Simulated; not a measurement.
# O6Ba2MoCo, a composed functional: a self-consistent calculation at fixed positions

Program: an electronic-structure code (development build), plane waves with its own PAW datasets. The cell matches entry 4031513 of the Crystallography Open Database, at 1.040 times its volume per atom.

## Input

Lengths are in Å, energies in eV and positions fractional. Keys for the starting density, mixing and convergence are left out.

```yaml
crystal:
  lattice:
    - [0.0, 4.096066, 4.096066]
    - [4.096066, 0.0, 4.096066]
    - [4.096066, 4.096066, 0.0]
  atoms:
    - { symbol: O, position: [0.7386, 0.2614, 0.2614] }
    - { symbol: O, position: [0.2614, 0.7386, 0.2614] }
    - { symbol: O, position: [0.2614, 0.7386, 0.7386] }
    - { symbol: O, position: [0.7386, 0.2614, 0.7386] }
    - { symbol: O, position: [0.2614, 0.2614, 0.7386] }
    - { symbol: O, position: [0.7386, 0.7386, 0.2614] }
    - { symbol: Ba, position: [0.25, 0.25, 0.25] }
    - { symbol: Ba, position: [0.75, 0.75, 0.75] }
    - { symbol: Mo, position: [0.5, 0.5, 0.5] }
    - { symbol: Co, position: [0.0, 0.0, 0.0] }
kpoints:
  mp_grid: { grid: [4, 4, 4], shift: [0.0, 0.0, 0.0] }
magnetization:
  spin_polarized: false
scf:
  occupations: { method: fermi_dirac, width: 0.0832 }
  lower_state_search: "off"
hamiltonian:
  pseudopotentials: { kind: paw }
  xc: { exchange: r2scan, correlation: pbesol }
basis:
  ecutwfc: 500
```

## Result

- Free energy: -25487.7714 eV per cell, -2548.7771 eV per atom (its zero depends on the PAW datasets)
- Energy extrapolated to zero smearing: -25487.7126 eV per cell
- Valence electrons: 87
- k-points at the start of the run: 8
- Spin: not polarised

Electrons near each atom are the smooth valence density's integral over a sphere (radii in Å: O 0.95, Ba 1.40, Mo 1.40, Co 1.39). The spheres may overlap, only waves up to 11 Å⁻¹ are summed, and the values aren't ionic charges.

| Atom | Electrons |
|---|---|
| O 1 | 5.72 |
| O 2 | 5.72 |
| O 3 | 5.72 |
| O 4 | 5.72 |
| O 5 | 5.72 |
| O 6 | 5.72 |
| Ba 7 | 7.36 |
| Ba 8 | 7.36 |
| Mo 9 | 13.38 |
| Co 10 | 16.35 |

Long-wave Fourier components of the smooth valence density, as its integral over the cell times exp(-iG·r), in electrons:

| h k l | d, Å | Re | Im |
|---|---|---|---|
| 0 0 1 | 4.730 | 1.95 | 0.00 |
| 0 1 0 | 4.730 | 1.95 | 0.00 |
| 1 0 0 | 4.730 | 1.95 | 0.00 |
| 1 1 1 | 4.730 | 1.95 | 0.00 |
| 0 1 1 | 4.096 | 23.5 | 0.00 |
| 1 0 1 | 4.096 | 23.5 | 0.00 |
| 1 1 0 | 4.096 | 23.5 | 0.00 |
| 0 1 -1 | 2.896 | 17.1 | 0.00 |
| 1 0 -1 | 2.896 | 17.1 | 0.00 |
| 1 1 2 | 2.896 | 17.1 | 0.00 |
| 1 2 1 | 2.896 | 17.1 | 0.00 |
| 1 -1 0 | 2.896 | 17.1 | 0.00 |
| 2 1 1 | 2.896 | 17.1 | 0.00 |
| 0 1 2 | 2.470 | 5.83 | 0.00 |

This state isn't known to be the ground state.
